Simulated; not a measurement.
# O4Ga2Li2, PBE: a self-consistent calculation at fixed positions

Program: an electronic-structure code (development build), plane waves with its own PAW datasets. The cell is a slab in vacuum. It was generated, and needn't be a real material.

## Input

Lengths are in Å, energies in eV and positions fractional. Keys for the starting density, mixing and convergence are left out.

```yaml
crystal:
  lattice:
    - [5.257, 0.0, 0.0]
    - [1.740121, -4.916048, 0.0]
    - [0.0, 0.0, 12.506561]
  atoms:
    - { symbol: O, position: [0.726367, 0.513154, 0.058288] }
    - { symbol: O, position: [0.71865, 0.024111, 0.175627] }
    - { symbol: O, position: [0.278495, 0.99544, 0.056899] }
    - { symbol: O, position: [0.277085, 0.502564, 0.178774] }
    - { symbol: Ga, position: [0.487158, 0.255512, 0.060799] }
    - { symbol: Ga, position: [0.500638, 0.761973, 0.176768] }
    - { symbol: Li, position: [0.002721, 0.746597, 0.05861] }
    - { symbol: Li, position: [0.005312, 0.253842, 0.173254] }
kpoints:
  mp_grid: { grid: [4, 4, 1], shift: [0.5, 0.5, 0.0] }
magnetization:
  spin_polarized: false
scf:
  occupations: { method: fermi_dirac }
  lower_state_search: "off"
hamiltonian:
  pseudopotentials: { kind: paw }
  xc: pbe
basis:
  ecutwfc: 420
```

## Result

- Free energy: -10245.0858 eV per cell, -1280.6357 eV per atom (its zero depends on the PAW datasets)
- Energy extrapolated to zero smearing: -10245.0829 eV per cell
- Valence electrons: 56
- k-points at the start of the run: 8
- Spin: not polarised

Electrons near each atom are the smooth valence density's integral over a sphere (radii in Å: O 0.95, Ga 1.40, Li 1.40). The spheres may overlap, only waves up to 11 Å⁻¹ are summed, and the values aren't ionic charges.

| Atom | Electrons |
|---|---|
| O 1 | 5.54 |
| O 2 | 5.56 |
| O 3 | 5.57 |
| O 4 | 5.56 |
| Ga 5 | 12.18 |
| Ga 6 | 12.10 |
| Li 7 | 2.73 |
| Li 8 | 2.77 |

Long-wave Fourier components of the smooth valence density, as its integral over the cell times exp(-iG·r), in electrons:

| h k l | d, Å | Re | Im |
|---|---|---|---|
| 0 0 1 | 12.507 | 37.7 | -34.4 |
| 0 0 2 | 6.253 | 3.39 | -37.8 |
| 1 0 0 | 4.956 | -21.0 | -0.92 |
| 0 1 0 | 4.916 | 0.28 | -0.16 |
| 1 0 1 | 4.607 | -14.4 | 12.4 |
| 1 0 -1 | 4.607 | -13.6 | -13.9 |
| 0 1 1 | 4.575 | 3.94 | -4.21 |
| 0 1 -1 | 4.575 | -3.85 | -3.48 |
| 1 1 0 | 4.276 | -1.13 | -0.01 |
| 0 0 3 | 4.169 | -12.6 | -16.5 |
| 1 1 1 | 4.046 | -1.41 | 0.94 |
| 1 1 -1 | 4.046 | -0.53 | -0.03 |
| 1 0 2 | 3.884 | -1.33 | 13.9 |
| 1 0 -2 | 3.884 | -0.48 | -14.8 |

This state isn't known to be the ground state.
